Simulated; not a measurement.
# Ti4Sn2, PBE: a self-consistent calculation at fixed positions

Program: an electronic-structure code (development build), plane waves with its own PAW datasets. The cell matches entry 1527932 of the Crystallography Open Database, at 1.023 times its volume per atom.

## Input

Lengths are in Å, energies in eV and positions fractional. Keys for the starting density, mixing and convergence are left out.

```yaml
crystal:
  lattice:
    - [4.688647, 0.0, 0.0]
    - [-2.344324, 4.060491, 0.0]
    - [0.0, 0.0, 5.743668]
  atoms:
    - { symbol: Ti, position: [0.3333, 0.6667, 0.75] }
    - { symbol: Ti, position: [0.6666, 0.3333, 0.25] }
    - { symbol: Sn, position: [0.3333, 0.6667, 0.25] }
    - { symbol: Sn, position: [0.6666, 0.3333, 0.75] }
    - { symbol: Ti, position: [0.0, 0.0, 0.0] }
    - { symbol: Ti, position: [0.0, 0.0, 0.5] }
kpoints:
  mp_grid: { grid: [5, 5, 3], shift: [0.0, 0.0, 0.0] }
magnetization:
  spin_polarized: false
scf:
  occupations: { method: fermi_dirac }
  lower_state_search: "off"
hamiltonian:
  pseudopotentials: { kind: paw }
  xc: pbe
basis:
  ecutwfc: 420
```

## Result

- Free energy: -22049.0742 eV per cell, -3674.8457 eV per atom (its zero depends on the PAW datasets)
- Energy extrapolated to zero smearing: -22048.9894 eV per cell
- Valence electrons: 76
- k-points at the start of the run: 18
- Spin: not polarised

Electrons near each atom are the smooth valence density's integral over a sphere (radii in Å: Ti 1.40, Sn 1.40). The spheres may overlap, only waves up to 11 Å⁻¹ are summed, and the values aren't ionic charges.

| Atom | Electrons |
|---|---|
| Ti 1 | 10.98 |
| Ti 2 | 10.98 |
| Sn 3 | 12.56 |
| Sn 4 | 12.56 |
| Ti 5 | 10.85 |
| Ti 6 | 10.85 |

Long-wave Fourier components of the smooth valence density, as its integral over the cell times exp(-iG·r), in electrons:

| h k l | d, Å | Re | Im |
|---|---|---|---|
| 0 1 0 | 4.061 | -1.18 | 0.00 |
| 1 0 0 | 4.061 | -1.19 | -0.01 |
| 1 -1 0 | 4.061 | -1.19 | -0.01 |
| 0 1 1 | 3.316 | 1.72 | 0.00 |
| 0 1 -1 | 3.316 | -1.72 | 0.00 |
| 1 0 1 | 3.316 | -1.72 | 0.00 |
| 1 0 -1 | 3.316 | 1.72 | 0.00 |
| 1 -1 1 | 3.316 | 1.72 | 0.00 |
| 1 -1 -1 | 3.316 | -1.72 | 0.00 |
| 0 0 2 | 2.872 | -16.0 | 0.00 |
| 0 1 2 | 2.345 | 23.7 | 0.00 |
| 0 1 -2 | 2.345 | 23.7 | 0.00 |
| 1 0 2 | 2.345 | 23.7 | 0.00 |
| 1 0 -2 | 2.345 | 23.7 | 0.00 |

This state isn't known to be the ground state.
